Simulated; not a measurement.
# Rb2PtCl6, r2SCAN: a self-consistent calculation at fixed positions

Program: an electronic-structure code (development build), plane waves with its own PAW datasets. The cell is a known structure type with other elements put in, then strained and with its atoms displaced. It was generated, and needn't be a real material.

## Input

Lengths are in Å, energies in eV and positions fractional. Keys for the starting density, mixing and convergence are left out.

```yaml
crystal:
  lattice:
    - [0.00948, 4.911941, 4.903584]
    - [4.893572, -0.005827, 4.918891]
    - [4.8818, 4.915475, 0.005945]
  atoms:
    - { symbol: Rb, position: [0.249363, 0.240825, 0.241908] }
    - { symbol: Rb, position: [0.744581, 0.740305, 0.751399] }
    - { symbol: Pt, position: [0.995891, 0.996318, 0.000186] }
    - { symbol: Cl, position: [0.747644, 0.233004, 0.254081] }
    - { symbol: Cl, position: [0.249584, 0.768632, 0.240148] }
    - { symbol: Cl, position: [0.251946, 0.732449, 0.758171] }
    - { symbol: Cl, position: [0.766853, 0.235404, 0.749965] }
    - { symbol: Cl, position: [0.231276, 0.237149, 0.768336] }
    - { symbol: Cl, position: [0.769945, 0.75989, 0.219107] }
kpoints:
  mp_grid: { grid: [3, 3, 3], shift: [0.0, 0.5, 0.5] }
magnetization:
  spin_polarized: false
scf:
  occupations: { method: fermi_dirac }
  lower_state_search: "off"
hamiltonian:
  pseudopotentials: { kind: paw }
  xc: r2scan
basis:
  ecutwfc: 500
```

## Result

- Free energy: -25606.9968 eV per cell, -2845.2219 eV per atom (its zero depends on the PAW datasets)
- Energy extrapolated to zero smearing: -25606.9966 eV per cell
- Valence electrons: 78
- k-points at the start of the run: 14
- Spin: not polarised

Electrons near each atom are the smooth valence density's integral over a sphere (radii in Å: Rb 1.40, Pt 1.40, Cl 1.28). The spheres may overlap, only waves up to 11 Å⁻¹ are summed, and the values aren't ionic charges.

| Atom | Electrons |
|---|---|
| Rb 1 | 7.46 |
| Rb 2 | 7.46 |
| Pt 3 | 17.00 |
| Cl 4 | 6.20 |
| Cl 5 | 6.19 |
| Cl 6 | 6.17 |
| Cl 7 | 6.22 |
| Cl 8 | 6.25 |
| Cl 9 | 6.29 |

Long-wave Fourier components of the smooth valence density, as its integral over the cell times exp(-iG·r), in electrons:

| h k l | d, Å | Re | Im |
|---|---|---|---|
| 0 1 0 | 5.674 | 17.3 | 0.36 |
| 1 1 1 | 5.665 | 15.6 | 0.74 |
| 0 0 1 | 5.655 | 18.0 | 0.08 |
| 1 0 0 | 5.650 | 16.9 | 0.31 |
| 1 0 1 | 4.917 | 12.4 | 0.05 |
| 1 1 0 | 4.908 | 12.5 | 0.14 |
| 0 1 1 | 4.883 | 12.4 | -0.76 |
| 0 1 -1 | 3.477 | 13.5 | 2.49 |
| 2 1 1 | 3.470 | 13.3 | 3.02 |
| 1 2 1 | 3.469 | 13.3 | 0.07 |
| 1 -1 0 | 3.465 | 13.5 | 0.76 |
| 1 1 2 | 3.464 | 13.1 | 2.17 |
| 1 0 -1 | 3.454 | 13.6 | -0.35 |
| 1 -1 1 | 2.966 | 9.96 | 0.05 |

This state isn't known to be the ground state.
